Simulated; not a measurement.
# Ga4Ba4Y4, r2SCAN with spin-orbit coupling: a self-consistent calculation at fixed positions

Program: an electronic-structure code (development build), plane waves with its own PAW datasets. The cell is a known structure type with other elements put in, at an estimated volume. It was generated, and needn't be a real material.

## Input

Lengths are in Å, energies in eV and positions fractional. Keys for the starting density, mixing and convergence are left out.

```yaml
crystal:
  lattice:
    - [4.73103, 0.0, 0.0]
    - [-2.365515, 4.097195, 0.0]
    - [0.0, 0.0, 19.398056]
  atoms:
    - { symbol: Ga, position: [0.3333, 0.6667, 0.1617] }
    - { symbol: Ga, position: [0.6666, 0.3333, 0.6617] }
    - { symbol: Ga, position: [0.3333, 0.6667, 0.3383] }
    - { symbol: Ga, position: [0.6667, 0.3334, 0.8383] }
    - { symbol: Ba, position: [0.0, 0.0, 0.0] }
    - { symbol: Ba, position: [0.0, 0.0, 0.5] }
    - { symbol: "Y", position: [0.3333, 0.6667, 0.6162] }
    - { symbol: "Y", position: [0.6666, 0.3333, 0.1162] }
    - { symbol: "Y", position: [0.3333, 0.6667, 0.8838] }
    - { symbol: "Y", position: [0.6667, 0.3334, 0.3838] }
    - { symbol: Ba, position: [0.0, 0.0, 0.25] }
    - { symbol: Ba, position: [0.0, 0.0, 0.75] }
kpoints:
  mp_grid: { grid: [5, 5, 1], shift: [0.0, 0.0, 0.5] }
magnetization:
  noncollinear: true
  spin_orbit: true
scf:
  occupations: { method: fermi_dirac }
hamiltonian:
  pseudopotentials: { kind: paw_fr }
  xc: r2scan
basis:
  ecutwfc: 500
```

## Result

- Free energy: -54375.3683 eV per cell, -4531.2807 eV per atom (its zero depends on the PAW datasets)
- Energy extrapolated to zero smearing: -54375.1755 eV per cell
- Valence electrons: 136
- k-points at the start of the run: 9
- Spin: spinor wavefunctions, with every site's spin moment under 0.01 μB

Electrons near each atom are the smooth valence density's integral over a sphere (radii in Å: Ga 1.40, Ba 1.40, Y 1.40). The spheres may overlap, only waves up to 11 Å⁻¹ are summed, and the values aren't ionic charges.

| Atom | Electrons |
|---|---|
| Ga 1 | 12.13 |
| Ga 2 | 12.13 |
| Ga 3 | 12.13 |
| Ga 4 | 12.13 |
| Ba 5 | 7.41 |
| Ba 6 | 7.41 |
| Y 7 | 8.89 |
| Y 8 | 8.89 |
| Y 9 | 8.89 |
| Y 10 | 8.89 |
| Ba 11 | 7.47 |
| Ba 12 | 7.47 |

Long-wave Fourier components of the smooth valence density, as its integral over the cell times exp(-iG·r), in electrons:

| h k l | d, Å | Re | Im |
|---|---|---|---|
| 0 0 2 | 9.699 | -18.0 | 0.00 |
| 0 0 4 | 4.849 | -32.9 | 0.00 |
| 0 1 0 | 4.097 | -13.7 | 0.01 |
| 1 0 0 | 4.097 | -13.7 | -0.01 |
| 1 -1 0 | 4.097 | -13.7 | -0.01 |
| 0 1 1 | 4.009 | 15.2 | 0.00 |
| 0 1 -1 | 4.009 | -15.2 | 0.00 |
| 1 0 1 | 4.009 | -15.2 | 0.00 |
| 1 0 -1 | 4.009 | 15.2 | 0.00 |
| 1 -1 1 | 4.009 | 15.2 | 0.00 |
| 1 -1 -1 | 4.009 | -15.2 | 0.00 |
| 0 1 2 | 3.774 | 7.35 | -0.01 |
| 0 1 -2 | 3.774 | 7.37 | 0.01 |
| 1 0 2 | 3.774 | 7.35 | 0.01 |

This state isn't known to be the ground state.
